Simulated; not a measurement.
# Nb2S2C, a composed functional: a self-consistent calculation at fixed positions

Program: an electronic-structure code (development build), plane waves with its own PAW datasets. The cell is strained, with displaced atoms. It was generated, and needn't be a real material.

## Input

Lengths are in Å, energies in eV and positions fractional. Keys for the starting density, mixing and convergence are left out.

```yaml
crystal:
  lattice:
    - [1.642756, 2.867307, -0.019276]
    - [-1.640532, 2.866023, -0.02186]
    - [0.00596, -1.972684, 8.431132]
  atoms:
    - { symbol: Nb, position: [0.31061, 0.339885, 0.111907], spin: 1.0 }
    - { symbol: Nb, position: [0.596081, 0.632251, 0.865606], spin: 1.0 }
    - { symbol: S, position: [0.282944, 0.195746, 0.682387], spin: 0.0 }
    - { symbol: S, position: [0.793175, 0.754365, 0.310735], spin: 0.0 }
    - { symbol: C, position: [0.999277, 0.906279, 0.980864], spin: 0.0 }
kpoints:
  mp_grid: { grid: [4, 4, 1], shift: [0, 0, 0] }
magnetization:
  spin_polarized: true
scf:
  occupations: { method: methfessel_paxton, width: 0.0666 }
hamiltonian:
  pseudopotentials: { kind: paw }
  xc:
    exchange: pbe
    correlation: pbe
    exx: { coeff: 0.288, omega: 0.153 }
basis:
  ecutwfc: 420
```

## Result

The hybrid ran on the mesh above. Its free energy and density were then corrected to a 6×6×2 mesh, by adding the change that a PBE run showed between the two meshes.

- Free energy: -11168.7569 eV per cell, -2233.7514 eV per atom (its zero depends on the PAW datasets)
- Valence electrons: 42
- k-points at the start of the run: 10
- Spin: collinear
- Total spin moment of the cell: about 0.0 μB

Electrons near each atom are the smooth valence density's integral over a sphere (radii in Å: Nb 1.40, S 1.32, C 1.06). The spheres may overlap, only waves up to 11 Å⁻¹ are summed, and the values aren't ionic charges. The spin moments are the program's own, from other spheres that don't overlap.

| Atom | Electrons | Spin moment, μB |
|---|---|---|
| Nb 1 | 11.74 | 0.02 |
| Nb 2 | 12.01 | -0.01 |
| S 3 | 5.51 | 0.01 |
| S 4 | 5.38 | -0.02 |
| C 5 | 4.28 | 0.00 |

Long-wave Fourier components of the smooth valence density, as its integral over the cell times exp(-iG·r), in electrons:

| h k l | d, Å | Re | Im |
|---|---|---|---|
| 0 0 1 | 8.417 | 16.2 | 1.55 |
| 0 0 2 | 4.208 | -1.98 | 0.58 |
| 1 1 -1 | 2.853 | -7.42 | -2.33 |
| 1 0 0 | 2.830 | -5.10 | -2.31 |
| 0 1 0 | 2.828 | -4.88 | 0.76 |
| 0 0 3 | 2.806 | -1.89 | -0.69 |
| 1 1 0 | 2.787 | -5.46 | 0.48 |
| 1 0 -1 | 2.784 | -0.72 | 1.19 |
| 0 1 -1 | 2.783 | -0.94 | 0.47 |
| 1 1 -2 | 2.624 | -5.54 | -2.37 |
| 1 0 1 | 2.592 | -4.90 | -4.51 |
| 0 1 1 | 2.588 | -6.21 | 0.22 |
| 0 1 -2 | 2.490 | 12.0 | 0.48 |
| 1 0 -2 | 2.488 | 12.2 | 0.18 |

This state isn't known to be the ground state.
